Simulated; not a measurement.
# SnSe4Cu2Sb, r2SCAN: a self-consistent calculation at fixed positions

Program: an electronic-structure code (development build), plane waves with its own PAW datasets. The cell is a slab in vacuum. It was generated, and needn't be a real material.

## Input

Lengths are in Å, energies in eV and positions fractional. Keys for the starting density, mixing and convergence are left out.

```yaml
crystal:
  lattice:
    - [5.927162, 0.0, 0.0]
    - [0.00646, 5.927082, 0.0]
    - [0.0, 0.0, 21.24994811]
  atoms:
    - { symbol: Sn, position: [0.567318, 0.430745, 0.40000098] }
    - { symbol: Se, position: [0.830305, 0.678957, 0.59999902] }
    - { symbol: Se, position: [0.815033, 0.193639, 0.47886748] }
    - { symbol: Se, position: [0.316869, 0.178825, 0.59730062] }
    - { symbol: Se, position: [0.335333, 0.663475, 0.47584989] }
    - { symbol: Cu, position: [0.083222, 0.427317, 0.53657191] }
    - { symbol: Cu, position: [0.567746, 0.920396, 0.53793207] }
    - { symbol: Sb, position: [0.083043, 0.927889, 0.40014473] }
kpoints:
  mp_grid: { grid: [3, 3, 1], shift: [0.0, 0.0, 0.0] }
magnetization:
  spin_polarized: false
scf:
  occupations: { method: fermi_dirac }
  lower_state_search: "off"
hamiltonian:
  pseudopotentials: { kind: paw }
  xc: r2scan
efield:
  axis: 3
  dipole_correction: true
  amplitude: 0.017
basis:
  ecutwfc: 500
```

## Result

- Free energy: -47710.4604 eV per cell, -5963.8076 eV per atom (its zero depends on the PAW datasets)
- Energy extrapolated to zero smearing: -47710.3255 eV per cell
- Valence electrons: 131
- k-points at the start of the run: 5
- Spin: not polarised

Electrons near each atom are the smooth valence density's integral over a sphere (radii in Å: Sn 1.40, Se 1.40, Cu 1.40, Sb 1.40). The spheres may overlap, only waves up to 11 Å⁻¹ are summed, and the values aren't ionic charges.

| Atom | Electrons |
|---|---|
| Sn 1 | 12.14 |
| Se 2 | 14.78 |
| Se 3 | 15.01 |
| Se 4 | 14.80 |
| Se 5 | 15.12 |
| Cu 6 | 18.51 |
| Cu 7 | 18.42 |
| Sb 8 | 12.89 |

Long-wave Fourier components of the smooth valence density, as its integral over the cell times exp(-iG·r), in electrons:

| h k l | d, Å | Re | Im |
|---|---|---|---|
| 0 0 1 | 21.250 | -117 | 5.98 |
| 0 0 2 | 10.625 | 81.1 | -11.3 |
| 0 0 3 | 7.083 | -37.8 | 14.9 |
| 1 0 0 | 5.927 | -1.04 | -2.71 |
| 0 1 0 | 5.927 | -2.03 | 0.09 |
| 1 0 1 | 5.709 | 0.69 | 3.01 |
| 1 0 -1 | 5.709 | 1.79 | 1.78 |
| 0 1 1 | 5.709 | 2.05 | 0.21 |
| 0 1 -1 | 5.709 | 2.05 | 0.18 |
| 0 0 4 | 5.312 | 2.75 | -16.1 |
| 1 0 2 | 5.176 | -1.04 | -2.42 |
| 1 0 -2 | 5.176 | -2.37 | -0.61 |
| 0 1 2 | 5.176 | -2.24 | -1.12 |
| 0 1 -2 | 5.176 | -2.04 | -0.67 |

This state isn't known to be the ground state.
